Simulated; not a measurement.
# SiF4, r2SCAN: a self-consistent calculation at fixed positions

Program: an electronic-structure code (development build), plane waves with its own PAW datasets. The cell is strained, with displaced atoms. It was generated, and needn't be a real material.

## Input

Lengths are in Å, energies in eV and positions fractional. Keys for the starting density, mixing and convergence are left out.

```yaml
crystal:
  lattice:
    - [-2.71396, 2.653986, 2.615954]
    - [2.725734, -2.731282, 2.705025]
    - [2.725958, 2.743281, -2.693251]
  atoms:
    - { symbol: Si, position: [0.029341, 0.005495, 0.021393] }
    - { symbol: F, position: [0.317263, 0.311213, 0.312512] }
    - { symbol: F, position: [0.655999, 0.022657, 0.003975] }
    - { symbol: F, position: [0.967494, 0.9473, 0.657864] }
    - { symbol: F, position: [0.000535, 0.653962, 0.983662] }
kpoints:
  mp_grid: { grid: [5, 5, 5], shift: [0.0, 0.5, 0.5] }
magnetization:
  spin_polarized: false
scf:
  occupations: { method: fermi_dirac }
  lower_state_search: "off"
hamiltonian:
  pseudopotentials: { kind: paw }
  xc: r2scan
basis:
  ecutwfc: 500
```

## Result

- Free energy: -3881.8892 eV per cell, -776.3778 eV per atom (its zero depends on the PAW datasets)
- Energy extrapolated to zero smearing: -3881.8892 eV per cell
- Valence electrons: 32
- k-points at the start of the run: 63
- Spin: not polarised

Electrons near each atom are the smooth valence density's integral over a sphere (radii in Å: Si 1.40, F 0.96). The spheres may overlap, only waves up to 11 Å⁻¹ are summed, and the values aren't ionic charges.

| Atom | Electrons |
|---|---|
| Si 1 | 9.49 |
| F 2 | 6.97 |
| F 3 | 6.76 |
| F 4 | 6.86 |
| F 5 | 6.84 |

Long-wave Fourier components of the smooth valence density, as its integral over the cell times exp(-iG·r), in electrons:

| h k l | d, Å | Re | Im |
|---|---|---|---|
| 0 1 -1 | 3.844 | 9.14 | -1.11 |
| 0 0 1 | 3.844 | 7.90 | -0.20 |
| 1 -1 0 | 3.826 | 5.89 | -1.66 |
| 0 1 0 | 3.816 | 7.46 | 0.47 |
| 1 0 -1 | 3.799 | 7.72 | -1.57 |
| 1 0 0 | 3.735 | 7.44 | 0.53 |
| 1 -1 -1 | 2.726 | -11.4 | 0.71 |
| 1 -1 1 | 2.698 | -9.59 | -0.80 |
| 1 1 -1 | 2.660 | -6.35 | -0.82 |
| 0 1 -2 | 2.225 | -1.84 | 11.2 |
| 1 -2 0 | 2.224 | -2.26 | 9.36 |
| 1 0 -2 | 2.224 | -2.21 | 10.6 |
| 1 -2 1 | 2.221 | -1.11 | 11.1 |
| 0 2 -1 | 2.208 | 1.26 | -13.7 |

This state isn't known to be the ground state.
